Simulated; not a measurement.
# TaO6CoSr2, PBE: a self-consistent calculation at fixed positions

Program: an electronic-structure code (development build), plane waves with its own PAW datasets. The cell is a known structure type with other elements put in, at an estimated volume. It was generated, and needn't be a real material.

## Input

Lengths are in Å, energies in eV and positions fractional. Keys for the starting density, mixing and convergence are left out.

```yaml
crystal:
  lattice:
    - [0.0, 4.015968, 4.015968]
    - [4.015968, 0.0, 4.015968]
    - [4.015968, 4.015968, 0.0]
  atoms:
    - { symbol: Ta, position: [0.0, 0.0, 0.0] }
    - { symbol: O, position: [0.75, 0.25, 0.25] }
    - { symbol: O, position: [0.25, 0.75, 0.25] }
    - { symbol: O, position: [0.25, 0.75, 0.75] }
    - { symbol: O, position: [0.75, 0.25, 0.75] }
    - { symbol: O, position: [0.25, 0.25, 0.75] }
    - { symbol: O, position: [0.75, 0.75, 0.25] }
    - { symbol: Co, position: [0.5, 0.5, 0.5] }
    - { symbol: Sr, position: [0.25, 0.25, 0.25] }
    - { symbol: Sr, position: [0.75, 0.75, 0.75] }
kpoints:
  mp_grid: { grid: [4, 4, 4], shift: [0.0, 0.0, 0.0] }
magnetization:
  spin_polarized: false
scf:
  occupations: { method: fermi_dirac }
  lower_state_search: "off"
hamiltonian:
  pseudopotentials: { kind: paw }
  xc: pbe
basis:
  ecutwfc: 420
```

## Result

- Free energy: -25561.4046 eV per cell, -2556.1405 eV per atom (its zero depends on the PAW datasets)
- Energy extrapolated to zero smearing: -25561.3880 eV per cell
- Valence electrons: 86
- k-points at the start of the run: 8
- Spin: not polarised

Electrons near each atom are the smooth valence density's integral over a sphere (radii in Å: Ta 1.40, O 0.95, Co 1.39, Sr 1.40). The spheres may overlap, only waves up to 11 Å⁻¹ are summed, and the values aren't ionic charges.

| Atom | Electrons |
|---|---|
| Ta 1 | 11.76 |
| O 2 | 5.69 |
| O 3 | 5.69 |
| O 4 | 5.69 |
| O 5 | 5.69 |
| O 6 | 5.69 |
| O 7 | 5.69 |
| Co 8 | 16.99 |
| Sr 9 | 7.97 |
| Sr 10 | 7.97 |

Long-wave Fourier components of the smooth valence density, as its integral over the cell times exp(-iG·r), in electrons:

| h k l | d, Å | Re | Im |
|---|---|---|---|
| 0 0 1 | 4.637 | -5.35 | 0.00 |
| 0 1 0 | 4.637 | -5.35 | 0.00 |
| 1 0 0 | 4.637 | -5.35 | 0.00 |
| 1 1 1 | 4.637 | -5.35 | 0.00 |
| 0 1 1 | 4.016 | 20.4 | 0.00 |
| 1 0 1 | 4.016 | 20.4 | 0.00 |
| 1 1 0 | 4.016 | 20.4 | 0.00 |
| 0 1 -1 | 2.840 | 18.0 | 0.00 |
| 1 0 -1 | 2.840 | 18.0 | 0.00 |
| 1 1 2 | 2.840 | 18.0 | 0.00 |
| 1 -1 0 | 2.840 | 18.0 | 0.00 |
| 1 2 1 | 2.840 | 18.0 | 0.00 |
| 2 1 1 | 2.840 | 18.0 | 0.00 |
| 0 1 2 | 2.422 | -6.17 | 0.00 |

This state isn't known to be the ground state.
